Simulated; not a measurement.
# Ta3Zn6, PBE: a self-consistent calculation at fixed positions

Program: an electronic-structure code (development build), plane waves with its own PAW datasets. The cell is a known structure type with other elements put in, at an estimated volume. It was generated, and needn't be a real material.

## Input

Lengths are in Å, energies in eV and positions fractional. Keys for the starting density, mixing and convergence are left out.

```yaml
crystal:
  lattice:
    - [2.371503, 4.107561, 0.0]
    - [-2.371503, 4.107561, 0.0]
    - [0.0, 0.0, 6.476504]
  atoms:
    - { symbol: Ta, position: [0.5, 0.5, 0.5] }
    - { symbol: Ta, position: [0.5, 0.0, 0.83333] }
    - { symbol: Ta, position: [0.0, 0.5, 0.16667] }
    - { symbol: Zn, position: [0.16667, 0.16667, 0.5] }
    - { symbol: Zn, position: [0.83333, 0.33334, 0.83333] }
    - { symbol: Zn, position: [0.66666, 0.16667, 0.16667] }
    - { symbol: Zn, position: [0.83333, 0.83333, 0.5] }
    - { symbol: Zn, position: [0.16667, 0.66666, 0.83333] }
    - { symbol: Zn, position: [0.33334, 0.83333, 0.16667] }
kpoints:
  mp_grid: { grid: [5, 5, 3], shift: [0.0, 0.0, 0.5] }
magnetization:
  spin_polarized: false
scf:
  occupations: { method: fermi_dirac }
  lower_state_search: "off"
hamiltonian:
  pseudopotentials: { kind: paw }
  xc: pbe
basis:
  ecutwfc: 420
```

## Result

- Free energy: -49706.0728 eV per cell, -5522.8970 eV per atom (its zero depends on the PAW datasets)
- Energy extrapolated to zero smearing: -49705.9316 eV per cell
- Valence electrons: 111
- k-points at the start of the run: 10
- Spin: not polarised

Electrons near each atom are the smooth valence density's integral over a sphere (radii in Å: Ta 1.40, Zn 1.40). The spheres may overlap, only waves up to 11 Å⁻¹ are summed, and the values aren't ionic charges.

| Atom | Electrons |
|---|---|
| Ta 1 | 11.47 |
| Ta 2 | 11.47 |
| Ta 3 | 11.47 |
| Zn 4 | 11.88 |
| Zn 5 | 11.88 |
| Zn 6 | 11.88 |
| Zn 7 | 11.88 |
| Zn 8 | 11.88 |
| Zn 9 | 11.88 |

Long-wave Fourier components of the smooth valence density, as its integral over the cell times exp(-iG·r), in electrons:

| h k l | d, Å | Re | Im |
|---|---|---|---|
| 0 1 0 | 4.108 | 0.83 | 0.00 |
| 1 0 0 | 4.108 | 0.83 | 0.00 |
| 1 1 0 | 4.108 | 0.83 | 0.00 |
| 0 1 1 | 3.469 | -1.38 | -2.39 |
| 0 1 -1 | 3.469 | -1.38 | 2.39 |
| 1 0 1 | 3.469 | -1.38 | 2.39 |
| 1 0 -1 | 3.469 | -1.38 | -2.39 |
| 1 1 1 | 3.469 | 2.76 | 0.00 |
| 1 1 -1 | 3.469 | 2.76 | 0.00 |
| 0 1 2 | 2.543 | 2.44 | -4.22 |
| 0 1 -2 | 2.543 | 2.44 | 4.22 |
| 1 0 2 | 2.543 | 2.44 | 4.22 |
| 1 0 -2 | 2.543 | 2.44 | -4.22 |
| 1 1 2 | 2.543 | -4.87 | 0.00 |

This state isn't known to be the ground state.
